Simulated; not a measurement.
# Cr8W4, PBE with spin-orbit coupling: a self-consistent calculation at fixed positions

Program: an electronic-structure code (development build), plane waves with its own PAW datasets. The cell is a known structure type with other elements put in, at an estimated volume. It was generated, and needn't be a real material.

## Input

Lengths are in Å, energies in eV and positions fractional. Keys for the starting density, mixing and convergence are left out.

```yaml
crystal:
  lattice:
    - [5.014333, 0.0, 0.0]
    - [-2.507166, 4.342542, 0.0]
    - [0.0, 0.0, 8.138632]
  atoms:
    - { symbol: Cr, position: [0.833, 0.666, 0.25] }
    - { symbol: Cr, position: [0.167, 0.833, 0.75] }
    - { symbol: Cr, position: [0.334, 0.167, 0.25] }
    - { symbol: Cr, position: [0.167, 0.334, 0.75] }
    - { symbol: Cr, position: [0.833, 0.167, 0.25] }
    - { symbol: Cr, position: [0.666, 0.833, 0.75] }
    - { symbol: Cr, position: [0.0, 0.0, 0.0] }
    - { symbol: Cr, position: [0.0, 0.0, 0.5] }
    - { symbol: W, position: [0.3333, 0.6667, 0.0625] }
    - { symbol: W, position: [0.6666, 0.3333, 0.5625] }
    - { symbol: W, position: [0.3333, 0.6667, 0.4375] }
    - { symbol: W, position: [0.6667, 0.3334, 0.9375] }
kpoints:
  mp_grid: { grid: [4, 4, 3], shift: [0.0, 0.0, 0.5] }
magnetization:
  noncollinear: true
  spin_orbit: true
scf:
  occupations: { method: fermi_dirac }
hamiltonian:
  pseudopotentials: { kind: paw_fr }
  xc: pbe
basis:
  ecutwfc: 420
```

## Result

- Free energy: -68658.5057 eV per cell, -5721.5421 eV per atom (its zero depends on the PAW datasets)
- Energy extrapolated to zero smearing: -68658.2101 eV per cell
- Valence electrons: 168
- k-points at the start of the run: 17
- Spin: spinor wavefunctions, with every site's spin moment under 0.01 μB

Electrons near each atom are the smooth valence density's integral over a sphere (radii in Å: Cr 1.40, W 1.40). The spheres may overlap, only waves up to 11 Å⁻¹ are summed, and the values aren't ionic charges.

| Atom | Electrons |
|---|---|
| Cr 1 | 13.73 |
| Cr 2 | 13.73 |
| Cr 3 | 13.73 |
| Cr 4 | 13.73 |
| Cr 5 | 13.73 |
| Cr 6 | 13.73 |
| Cr 7 | 13.74 |
| Cr 8 | 13.74 |
| W 9 | 12.15 |
| W 10 | 12.15 |
| W 11 | 12.15 |
| W 12 | 12.15 |

Long-wave Fourier components of the smooth valence density, as its integral over the cell times exp(-iG·r), in electrons:

| h k l | d, Å | Re | Im |
|---|---|---|---|
| 1 0 0 | 4.343 | 13.9 | 0.00 |
| 0 1 0 | 4.343 | 13.9 | 0.00 |
| 1 -1 0 | 4.343 | 13.9 | -0.01 |
| 0 0 2 | 4.069 | -17.1 | 0.00 |
| 1 0 1 | 3.831 | 6.59 | 0.00 |
| 1 0 -1 | 3.831 | -6.58 | 0.00 |
| 0 1 1 | 3.831 | -6.59 | 0.00 |
| 0 1 -1 | 3.831 | 6.58 | 0.00 |
| 1 -1 1 | 3.831 | -6.58 | 0.00 |
| 1 -1 -1 | 3.831 | 6.58 | 0.00 |
| 0 1 2 | 2.969 | -0.73 | 0.00 |
| 0 1 -2 | 2.969 | -0.72 | 0.00 |
| 1 0 2 | 2.969 | -0.73 | 0.00 |
| 1 0 -2 | 2.969 | -0.72 | 0.00 |

This state isn't known to be the ground state.
